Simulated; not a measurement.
# F12Cd2Ti2, r2SCAN: a self-consistent calculation at fixed positions

Program: an electronic-structure code (development build), plane waves with its own PAW datasets. The cell is a slab in vacuum. It was generated, and needn't be a real material.

## Input

Lengths are in Å, energies in eV and positions fractional. Keys for the starting density, mixing and convergence are left out.

```yaml
crystal:
  lattice:
    - [5.198536, 0.0, 0.0]
    - [2.590293, -4.495704, 0.0]
    - [0.0, 0.0, 17.252873]
  atoms:
    - { symbol: F, position: [0.279003, 0.471409, 0.235233] }
    - { symbol: F, position: [0.656571, 0.773575, 0.5017] }
    - { symbol: F, position: [0.529752, 0.852355, 0.235372] }
    - { symbol: F, position: [0.907458, 0.159929, 0.510015] }
    - { symbol: F, position: [0.945951, 0.215057, 0.233978] }
    - { symbol: F, position: [0.291518, 0.524291, 0.497435] }
    - { symbol: F, position: [0.21807, 0.908822, 0.121009] }
    - { symbol: F, position: [0.589783, 0.213778, 0.386738] }
    - { symbol: F, position: [0.955644, 0.512602, 0.120123] }
    - { symbol: F, position: [0.312949, 0.83668, 0.390716] }
    - { symbol: F, position: [0.553004, 0.155614, 0.118339] }
    - { symbol: F, position: [0.896524, 0.463789, 0.389954] }
    - { symbol: Cd, position: [0.247943, 0.189862, 0.174932] }
    - { symbol: Cd, position: [0.619533, 0.481248, 0.450857] }
    - { symbol: Ti, position: [0.55274, 0.555974, 0.037898] }
    - { symbol: Ti, position: [0.91855, 0.848892, 0.311445] }
kpoints:
  mp_grid: { grid: [4, 4, 1], shift: [0.0, 0.0, 0.0] }
magnetization:
  spin_polarized: false
scf:
  occupations: { method: gaussian, width: 0.0211 }
  lower_state_search: "off"
hamiltonian:
  pseudopotentials: { kind: paw }
  xc: r2scan
basis:
  ecutwfc: 500
```

## Result

- Free energy: -31244.5844 eV per cell, -1952.7865 eV per atom (its zero depends on the PAW datasets)
- Energy extrapolated to zero smearing: -31244.5828 eV per cell
- Valence electrons: 148
- k-points at the start of the run: 10
- Spin: not polarised

Electrons near each atom are the smooth valence density's integral over a sphere (radii in Å: F 0.96, Cd 1.40, Ti 1.40). The spheres may overlap, only waves up to 11 Å⁻¹ are summed, and the values aren't ionic charges.

| Atom | Electrons |
|---|---|
| F 1 | 6.76 |
| F 2 | 6.67 |
| F 3 | 6.73 |
| F 4 | 6.67 |
| F 5 | 6.78 |
| F 6 | 6.69 |
| F 7 | 6.80 |
| F 8 | 6.75 |
| F 9 | 6.76 |
| F 10 | 6.66 |
| F 11 | 6.80 |
| F 12 | 6.80 |
| Cd 13 | 20.96 |
| Cd 14 | 20.74 |
| Ti 15 | 10.21 |
| Ti 16 | 9.97 |

Long-wave Fourier components of the smooth valence density, as the integral over the cell of the density times exp(-iG·r), in electrons:

| h k l | d, Å | Re | Im |
|---|---|---|---|
| 0 0 1 | 17.253 | -22.8 | -85.2 |
| 0 0 2 | 8.626 | 11.3 | -7.23 |
| 0 0 3 | 5.751 | -39.7 | -26.1 |
| 1 0 0 | 4.504 | -15.1 | 0.58 |
| 1 1 0 | 4.497 | 5.51 | -19.3 |
| 0 1 0 | 4.496 | -15.0 | -10.5 |
| 1 0 1 | 4.358 | -7.51 | -21.0 |
| 1 0 -1 | 4.358 | 13.2 | -22.9 |
| 1 1 1 | 4.351 | -26.1 | 9.63 |
| 1 1 -1 | 4.351 | -12.2 | -9.32 |
| 0 1 1 | 4.350 | 1.60 | -8.72 |
| 0 1 -1 | 4.350 | 23.3 | -3.51 |
| 0 0 4 | 4.313 | 5.17 | 23.7 |
| 1 0 2 | 3.993 | -43.9 | 20.0 |

This state isn't known to be the ground state.
